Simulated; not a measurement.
# Ba2SrCoO6, r2SCAN: a self-consistent calculation at fixed positions

Program: an electronic-structure code (development build), plane waves with its own PAW datasets. The cell is a known structure type with other elements put in, at an estimated volume. It was generated, and needn't be a real material.

## Input

Lengths are in Å, energies in eV and positions fractional. Keys for the starting density, mixing and convergence are left out.

```yaml
crystal:
  lattice:
    - [0.0, 5.9941244, 0.0]
    - [5.9941244, 0.0, 0.0]
    - [2.9970617, 2.9970617, -4.24088323]
  atoms:
    - { symbol: Ba, position: [0.75, 0.25, 0.5] }
    - { symbol: Ba, position: [0.25, 0.75, 0.5] }
    - { symbol: Sr, position: [0.0, 0.0, 0.0] }
    - { symbol: Co, position: [0.5, 0.5, 0.0] }
    - { symbol: O, position: [0.2733, 0.2733, 0.4534] }
    - { symbol: O, position: [0.7267, 0.7267, 0.5466] }
    - { symbol: O, position: [0.2793, 0.26188, 0.0] }
    - { symbol: O, position: [0.26188, 0.7207, 0.0] }
    - { symbol: O, position: [0.7207, 0.73812, 0.0] }
    - { symbol: O, position: [0.73812, 0.2793, 0.0] }
kpoints:
  mp_grid: { grid: [4, 4, 4], shift: [0.0, 0.0, 0.0] }
magnetization:
  spin_polarized: false
scf:
  occupations: { method: fermi_dirac, width: 0.061 }
  lower_state_search: "off"
hamiltonian:
  pseudopotentials: { kind: paw }
  xc: r2scan
basis:
  ecutwfc: 500
```

## Result

- Free energy: -24031.0747 eV per cell, -2403.1075 eV per atom (its zero depends on the PAW datasets)
- Energy extrapolated to zero smearing: -24030.9535 eV per cell
- Valence electrons: 83
- k-points at the start of the run: 14
- Spin: not polarised

Electrons near each atom are the smooth valence density's integral over a sphere (radii in Å: Ba 1.40, Sr 1.40, Co 1.39, O 0.95). The spheres may overlap, only waves up to 11 Å⁻¹ are summed, and the values aren't ionic charges.

| Atom | Electrons |
|---|---|
| Ba 1 | 7.33 |
| Ba 2 | 7.33 |
| Sr 3 | 8.43 |
| Co 4 | 17.48 |
| O 5 | 5.58 |
| O 6 | 5.58 |
| O 7 | 5.58 |
| O 8 | 5.58 |
| O 9 | 5.58 |
| O 10 | 5.58 |

Long-wave Fourier components of the smooth valence density, as its integral over the cell times exp(-iG·r), in electrons:

| h k l | d, Å | Re | Im |
|---|---|---|---|
| 0 1 0 | 4.895 | -12.0 | 0.00 |
| 0 1 1 | 4.895 | -12.0 | 0.00 |
| 1 0 0 | 4.895 | -12.0 | 0.00 |
| 1 0 1 | 4.895 | -12.0 | 0.00 |
| 0 0 1 | 4.241 | 20.6 | 0.00 |
| 1 1 1 | 4.239 | 20.5 | 0.00 |
| 1 -1 0 | 4.239 | 20.5 | 0.00 |
| 1 1 0 | 2.998 | 15.4 | 0.00 |
| 1 1 2 | 2.998 | 15.4 | 0.00 |
| 1 -1 1 | 2.998 | 15.4 | 0.00 |
| 1 -1 -1 | 2.998 | 15.4 | 0.00 |
| 0 2 1 | 2.997 | 15.5 | 0.00 |
| 2 0 1 | 2.997 | 15.5 | 0.00 |
| 0 1 2 | 2.557 | -6.14 | 0.00 |

This state isn't known to be the ground state.
